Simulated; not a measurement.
# Hg4O4, a composed functional: a self-consistent calculation at fixed positions

Program: an electronic-structure code (development build), plane waves with its own PAW datasets. The cell is strained, with displaced atoms. It was generated, and needn't be a real material.

## Input

Lengths are in Å, energies in eV and positions fractional. Keys for the starting density, mixing and convergence are left out.

```yaml
crystal:
  lattice:
    - [6.620162, -0.000121, -0.004618]
    - [-0.000101, 5.518657, 0.007974]
    - [-0.002459, 0.005087, 3.520645]
  atoms:
    - { symbol: Hg, position: [0.109245, 0.232712, 0.26099] }
    - { symbol: Hg, position: [0.385207, 0.756482, 0.776681] }
    - { symbol: Hg, position: [0.6132, 0.245355, 0.288143] }
    - { symbol: Hg, position: [0.884298, 0.753635, 0.745519] }
    - { symbol: O, position: [0.37731, 0.232901, 0.626651] }
    - { symbol: O, position: [0.138917, 0.760813, 0.057155] }
    - { symbol: O, position: [0.855117, 0.227411, 0.883846] }
    - { symbol: O, position: [0.647177, 0.743273, 0.47237] }
kpoints:
  mp_grid: { grid: [3, 3, 5], shift: [0.0, 0.0, 0.0] }
magnetization:
  spin_polarized: false
scf:
  occupations: { method: tetrahedron }
  lower_state_search: "off"
hamiltonian:
  pseudopotentials: { kind: paw }
  xc: { exchange: b88, correlation: lda }
basis:
  ecutwfc: 420
```

## Result

- Free energy: -58097.0200 eV per cell, -7262.1275 eV per atom (its zero depends on the PAW datasets)
- Valence electrons: 104
- k-points at the start of the run: 23
- Spin: not polarised

Electrons near each atom are the smooth valence density's integral over a sphere (radii in Å: Hg 1.40, O 0.95). The spheres may overlap, only waves up to 11 Å⁻¹ are summed, and the values aren't ionic charges.

| Atom | Electrons |
|---|---|
| Hg 1 | 18.52 |
| Hg 2 | 18.85 |
| Hg 3 | 18.70 |
| Hg 4 | 19.01 |
| O 5 | 5.61 |
| O 6 | 5.72 |
| O 7 | 5.56 |
| O 8 | 5.76 |

Long-wave Fourier components of the smooth valence density, as its integral over the cell times exp(-iG·r), in electrons:

| h k l | d, Å | Re | Im |
|---|---|---|---|
| 1 0 0 | 6.620 | -0.15 | 1.14 |
| 0 1 0 | 5.519 | 4.93 | 0.14 |
| 1 -1 0 | 4.239 | 0.59 | -1.73 |
| 1 1 0 | 4.239 | 1.72 | -0.68 |
| 0 0 1 | 3.521 | -2.35 | 4.39 |
| 2 0 0 | 3.310 | 4.75 | 0.29 |
| 1 0 -1 | 3.110 | 10.4 | -3.65 |
| 1 0 1 | 3.107 | 8.67 | -6.44 |
| 0 1 1 | 2.972 | -39.9 | 4.82 |
| 0 1 -1 | 2.964 | 40.8 | 5.30 |
| 2 -1 0 | 2.839 | 30.4 | 2.25 |
| 2 1 0 | 2.839 | -29.9 | -2.10 |
| 0 2 0 | 2.759 | -62.3 | -3.56 |
| 1 -1 -1 | 2.712 | -10.1 | 2.84 |

This state isn't known to be the ground state.
